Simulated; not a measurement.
# I2Tb2F12, PBE: a self-consistent calculation at fixed positions

Program: an electronic-structure code (development build), plane waves with its own PAW datasets. The cell is a known structure type with other elements put in, then strained and with its atoms displaced. It was generated, and needn't be a real material.

## Input

Lengths are in Å, energies in eV and positions fractional. Keys for the starting density, mixing and convergence are left out.

```yaml
crystal:
  lattice:
    - [5.39971, -0.082734, 0.033659]
    - [-0.082734, 5.560551, -0.114972]
    - [0.049924, -0.170528, 7.943274]
  atoms:
    - { symbol: I, position: [0.968867, 0.993714, 0.504617] }
    - { symbol: I, position: [0.98468, 0.992978, 0.001079] }
    - { symbol: Tb, position: [0.469554, 0.515124, 0.706971] }
    - { symbol: Tb, position: [0.521596, 0.448225, 0.245818] }
    - { symbol: F, position: [0.137733, 0.307876, 0.273172] }
    - { symbol: F, position: [0.746347, 0.252163, 0.806023] }
    - { symbol: F, position: [0.781844, 0.75959, 0.323082] }
    - { symbol: F, position: [0.229134, 0.81007, 0.807435] }
    - { symbol: F, position: [0.783314, 0.696414, 0.679097] }
    - { symbol: F, position: [0.203724, 0.776438, 0.170468] }
    - { symbol: F, position: [0.199301, 0.267452, 0.652697] }
    - { symbol: F, position: [0.73796, 0.184612, 0.181146] }
    - { symbol: F, position: [0.317615, 0.741175, 0.483516] }
    - { symbol: F, position: [0.332956, 0.402109, 0.02679] }
    - { symbol: F, position: [0.604045, 0.315935, 0.501384] }
    - { symbol: F, position: [0.664405, 0.627891, 0.989451] }
kpoints:
  mp_grid: { grid: [4, 3, 3], shift: [0.0, 0.5, 0.0] }
magnetization:
  spin_polarized: false
scf:
  occupations: { method: fermi_dirac }
  lower_state_search: "off"
hamiltonian:
  pseudopotentials: { kind: paw }
  xc: pbe
basis:
  ecutwfc: 420
```

## Result

- Free energy: -44603.6536 eV per cell, -2787.7283 eV per atom (its zero depends on the PAW datasets)
- Energy extrapolated to zero smearing: -44602.8056 eV per cell
- Valence electrons: 156
- k-points at the start of the run: 19
- Spin: not polarised

Electrons near each atom are the smooth valence density's integral over a sphere (radii in Å: I 1.40, Tb 1.40, F 0.96). The spheres may overlap, only waves up to 11 Å⁻¹ are summed, and the values aren't ionic charges.

| Atom | Electrons |
|---|---|
| I 1 | 14.69 |
| I 2 | 14.60 |
| Tb 3 | 17.22 |
| Tb 4 | 17.14 |
| F 5 | 6.65 |
| F 6 | 6.62 |
| F 7 | 6.67 |
| F 8 | 6.66 |
| F 9 | 6.73 |
| F 10 | 6.59 |
| F 11 | 6.72 |
| F 12 | 6.76 |
| F 13 | 6.64 |
| F 14 | 6.70 |
| F 15 | 6.75 |
| F 16 | 6.64 |

Long-wave Fourier components of the smooth valence density, as its integral over the cell times exp(-iG·r), in electrons:

| h k l | d, Å | Re | Im |
|---|---|---|---|
| 0 0 1 | 7.938 | -4.13 | -2.10 |
| 0 1 0 | 5.555 | -14.6 | -0.86 |
| 1 0 0 | 5.398 | -7.05 | 2.99 |
| 0 1 -1 | 4.643 | 6.73 | 0.54 |
| 1 0 1 | 4.488 | 5.78 | -1.59 |
| 0 1 1 | 4.464 | -5.40 | -1.34 |
| 1 0 -1 | 4.440 | 0.01 | 1.38 |
| 0 0 2 | 3.969 | -9.51 | -14.3 |
| 1 -1 0 | 3.930 | 50.7 | -1.65 |
| 1 1 0 | 3.815 | 58.0 | 8.68 |
| 1 -1 1 | 3.576 | -3.09 | 0.64 |
| 1 -1 -1 | 3.470 | -1.13 | -0.91 |
| 1 1 -1 | 3.466 | -5.39 | -1.40 |
| 1 1 1 | 3.411 | 9.80 | 0.80 |

This state isn't known to be the ground state.
